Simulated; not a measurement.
# Si2ThOs2, PBE: a self-consistent calculation at fixed positions

Program: an electronic-structure code (development build), plane waves with its own PAW datasets. The cell is strained, with displaced atoms. It was generated, and needn't be a real material.

## Input

Lengths are in Å, energies in eV and positions fractional. Keys for the starting density, mixing and convergence are left out.

```yaml
crystal:
  lattice:
    - [0.041859, 4.276152, 0.059447]
    - [4.229204, 0.041859, -0.017939]
    - [2.156533, 2.08941, -4.907481]
  atoms:
    - { symbol: Si, position: [0.426758, 0.344513, 0.268982] }
    - { symbol: Si, position: [0.613628, 0.617081, 0.787304] }
    - { symbol: Th, position: [0.032858, 0.03886, 0.955512] }
    - { symbol: Os, position: [0.697677, 0.212333, 0.528831] }
    - { symbol: Os, position: [0.231038, 0.76994, 0.491711] }
kpoints:
  mp_grid: { grid: [5, 5, 4], shift: [0.0, 0.5, 0.5] }
magnetization:
  spin_polarized: false
scf:
  occupations: { method: fermi_dirac }
  lower_state_search: "off"
hamiltonian:
  pseudopotentials: { kind: paw }
  xc: pbe
basis:
  ecutwfc: 420
```

## Result

- Free energy: -37276.3586 eV per cell, -7455.2717 eV per atom (its zero depends on the PAW datasets)
- Energy extrapolated to zero smearing: -37276.3105 eV per cell
- Valence electrons: 52
- k-points at the start of the run: 50
- Spin: not polarised

Electrons near each atom are the smooth valence density's integral over a sphere (radii in Å: Si 1.40, Th 1.40, Os 1.40). The spheres may overlap, only waves up to 11 Å⁻¹ are summed, and the values aren't ionic charges.

| Atom | Electrons |
|---|---|
| Si 1 | 4.39 |
| Si 2 | 3.92 |
| Th 3 | 8.61 |
| Os 4 | 15.22 |
| Os 5 | 15.02 |

Long-wave Fourier components of the smooth valence density, as its integral over the cell times exp(-iG·r), in electrons:

| h k l | d, Å | Re | Im |
|---|---|---|---|
| 0 0 1 | 4.927 | -17.9 | 3.71 |
| 1 0 0 | 3.962 | 0.29 | -1.38 |
| 0 1 1 | 3.898 | 1.43 | 0.41 |
| 1 0 1 | 3.881 | 3.46 | 1.06 |
| 0 1 0 | 3.873 | 7.36 | -1.53 |
| 1 1 1 | 3.036 | -11.7 | -5.08 |
| 1 -1 0 | 2.977 | -12.1 | -3.51 |
| 1 0 -1 | 2.640 | 6.50 | -0.29 |
| 0 1 2 | 2.605 | 2.51 | 0.71 |
| 1 1 0 | 2.601 | 16.7 | 2.95 |
| 0 1 -1 | 2.583 | -1.31 | -1.59 |
| 1 -1 -1 | 2.577 | 17.7 | 2.91 |
| 1 0 2 | 2.570 | 5.18 | 0.66 |
| 1 1 2 | 2.569 | 17.5 | 2.60 |

This state isn't known to be the ground state.
